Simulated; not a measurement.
# Yb2P4Ni4, PBE: a self-consistent calculation at fixed positions

Program: an electronic-structure code (development build), plane waves with its own PAW datasets. The cell is a slab in vacuum. It was generated, and needn't be a real material.

## Input

Lengths are in Å, energies in eV and positions fractional. Keys for the starting density, mixing and convergence are left out.

```yaml
crystal:
  lattice:
    - [5.398149, 0.0, 0.0]
    - [1.252292, 3.592741, 0.0]
    - [0.0, 0.0, 14.30021]
  atoms:
    - { symbol: Yb, position: [0.023926, 0.97662, 0.036779] }
    - { symbol: Yb, position: [0.381461, 0.730638, 0.279362] }
    - { symbol: P, position: [0.41005, 0.275364, 0.130214] }
    - { symbol: P, position: [0.690148, 0.093218, 0.372855] }
    - { symbol: P, position: [0.98332, 0.507313, 0.178279] }
    - { symbol: P, position: [0.265519, 0.30222, 0.432574] }
    - { symbol: Ni, position: [0.608048, 0.645412, 0.102668] }
    - { symbol: Ni, position: [0.951962, 0.501521, 0.332909] }
    - { symbol: Ni, position: [0.754859, 0.065947, 0.213723] }
    - { symbol: Ni, position: [0.097124, 0.878342, 0.46977] }
kpoints:
  mp_grid: { grid: [4, 5, 1], shift: [0.5, 0.5, 0.0] }
magnetization:
  spin_polarized: false
scf:
  occupations: { method: fermi_dirac }
  lower_state_search: "off"
hamiltonian:
  pseudopotentials: { kind: paw }
  xc: pbe
basis:
  ecutwfc: 420
```

## Result

- Free energy: -53976.2932 eV per cell, -5397.6293 eV per atom (its zero depends on the PAW datasets)
- Energy extrapolated to zero smearing: -53976.1276 eV per cell
- Valence electrons: 140
- k-points at the start of the run: 10
- Spin: not polarised

Electrons near each atom are the smooth valence density's integral over a sphere (radii in Å: Yb 1.40, P 1.39, Ni 1.38). The spheres may overlap, only waves up to 11 Å⁻¹ are summed, and the values aren't ionic charges.

| Atom | Electrons |
|---|---|
| Yb 1 | 22.09 |
| Yb 2 | 22.24 |
| P 3 | 5.27 |
| P 4 | 4.77 |
| P 5 | 5.25 |
| P 6 | 5.05 |
| Ni 7 | 18.23 |
| Ni 8 | 18.12 |
| Ni 9 | 18.39 |
| Ni 10 | 17.75 |

Long-wave Fourier components of the smooth valence density, as its integral over the cell times exp(-iG·r), in electrons:

| h k l | d, Å | Re | Im |
|---|---|---|---|
| 0 0 1 | 14.300 | 8.05 | -88.4 |
| 0 0 2 | 7.150 | -4.41 | -5.06 |
| 1 0 0 | 5.097 | 20.4 | 3.16 |
| 1 0 1 | 4.801 | 2.13 | 19.0 |
| 1 0 -1 | 4.801 | -17.2 | 16.4 |
| 0 0 3 | 4.767 | 8.50 | -13.8 |
| 1 0 2 | 4.151 | 45.7 | -0.20 |
| 1 0 -2 | 4.151 | 11.8 | -28.1 |
| 0 1 0 | 3.593 | 14.3 | 30.7 |
| 0 0 4 | 3.575 | 18.5 | -20.7 |
| 1 1 0 | 3.535 | 32.9 | -9.75 |
| 0 1 1 | 3.485 | 26.3 | 0.94 |
| 0 1 -1 | 3.485 | -9.41 | -3.76 |
| 1 0 3 | 3.482 | 12.6 | -22.1 |

This state isn't known to be the ground state.
